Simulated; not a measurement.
# Sr4Mo4O16, PBE: a self-consistent calculation at fixed positions

Program: an electronic-structure code (development build), plane waves with its own PAW datasets. The cell is a known structure type with other elements put in, at an estimated volume. It was generated, and needn't be a real material.

## Input

Lengths are in Å, energies in eV and positions fractional. Keys for the starting density, mixing and convergence are left out.

```yaml
crystal:
  lattice:
    - [0.0, 10.901002, 0.0]
    - [5.450501, 0.0, 0.0]
    - [2.725251, 2.725251, -6.260334]
  atoms:
    - { symbol: Sr, position: [0.4375, 0.625, 0.75] }
    - { symbol: Sr, position: [0.9375, 0.625, 0.75] }
    - { symbol: Sr, position: [0.0625, 0.375, 0.25] }
    - { symbol: Sr, position: [0.5625, 0.375, 0.25] }
    - { symbol: Mo, position: [0.1875, 0.125, 0.75], spin: 2.0 }
    - { symbol: Mo, position: [0.6875, 0.125, 0.75], spin: 2.0 }
    - { symbol: Mo, position: [0.3125, 0.875, 0.25], spin: 2.0 }
    - { symbol: Mo, position: [0.8125, 0.875, 0.25], spin: 2.0 }
    - { symbol: O, position: [0.09266, 0.27827, 0.90008] }
    - { symbol: O, position: [0.59266, 0.27827, 0.90008] }
    - { symbol: O, position: [0.389135, 0.9146, 0.40008] }
    - { symbol: O, position: [0.889135, 0.9146, 0.40008] }
    - { symbol: O, position: [0.2073, 0.82165, 0.90008] }
    - { symbol: O, position: [0.7073, 0.82165, 0.90008] }
    - { symbol: O, position: [0.160825, 0.68532, 0.40008] }
    - { symbol: O, position: [0.660825, 0.68532, 0.40008] }
    - { symbol: O, position: [0.40734, 0.72173, 0.09992] }
    - { symbol: O, position: [0.90734, 0.72173, 0.09992] }
    - { symbol: O, position: [0.110865, 0.0854, 0.59992] }
    - { symbol: O, position: [0.610865, 0.0854, 0.59992] }
    - { symbol: O, position: [0.2927, 0.17835, 0.09992] }
    - { symbol: O, position: [0.7927, 0.17835, 0.09992] }
    - { symbol: O, position: [0.339175, 0.31468, 0.59992] }
    - { symbol: O, position: [0.839175, 0.31468, 0.59992] }
kpoints:
  mp_grid: { grid: [2, 4, 3], shift: [0.0, 0.5, 0.0] }
magnetization:
  spin_polarized: true
scf:
  occupations: { method: fermi_dirac }
hamiltonian:
  pseudopotentials: { kind: paw }
  xc: pbe
basis:
  ecutwfc: 420
```

## Result

- Free energy: -43097.5802 eV per cell, -1795.7325 eV per atom (its zero depends on the PAW datasets)
- Energy extrapolated to zero smearing: -43097.5802 eV per cell
- Valence electrons: 192
- k-points at the start of the run: 12
- Spin: collinear, with every site's spin moment under 0.01 μB

Electrons near each atom are the smooth valence density's integral over a sphere (radii in Å: Sr 1.40, Mo 1.40, O 0.95). The spheres may overlap, only waves up to 11 Å⁻¹ are summed, and the values aren't ionic charges.

| Atom | Electrons |
|---|---|
| Sr 1 | 7.95 |
| Sr 2 | 7.95 |
| Sr 3 | 7.95 |
| Sr 4 | 7.95 |
| Mo 5 | 15.68 |
| Mo 6 | 15.68 |
| Mo 7 | 15.68 |
| Mo 8 | 15.68 |
| O 9 | 5.86 |
| O 10 | 5.86 |
| O 11 | 5.86 |
| O 12 | 5.86 |
| O 13 | 5.86 |
| O 14 | 5.86 |
| O 15 | 5.86 |
| O 16 | 5.86 |
| O 17 | 5.86 |
| O 18 | 5.86 |
| O 19 | 5.86 |
| O 20 | 5.86 |
| O 21 | 5.86 |
| O 22 | 5.86 |
| O 23 | 5.86 |
| O 24 | 5.86 |

Long-wave Fourier components of the smooth valence density, as its integral over the cell times exp(-iG·r), in electrons:

| h k l | d, Å | Re | Im |
|---|---|---|---|
| 0 1 1 | 4.997 | 26.2 | 0.00 |
| 2 0 1 | 4.997 | 26.2 | 0.00 |
| 0 1 0 | 4.997 | 26.2 | 0.00 |
| 2 0 0 | 4.997 | -26.2 | 0.00 |
| 0 1 2 | 3.314 | -29.0 | 0.00 |
| 2 0 2 | 3.314 | 29.0 | 0.00 |
| 0 1 -1 | 3.314 | -29.0 | 0.00 |
| 2 0 -1 | 3.314 | -29.0 | 0.00 |
| 2 1 2 | 3.282 | 57.7 | 0.00 |
| 2 -1 1 | 3.282 | 57.7 | 0.00 |
| 2 -1 -1 | 3.282 | -57.7 | 0.00 |
| 2 1 0 | 3.282 | -57.7 | 0.00 |
| 0 0 2 | 3.130 | -27.8 | 0.00 |
| 0 2 1 | 2.725 | 15.7 | 0.00 |

This state isn't known to be the ground state.
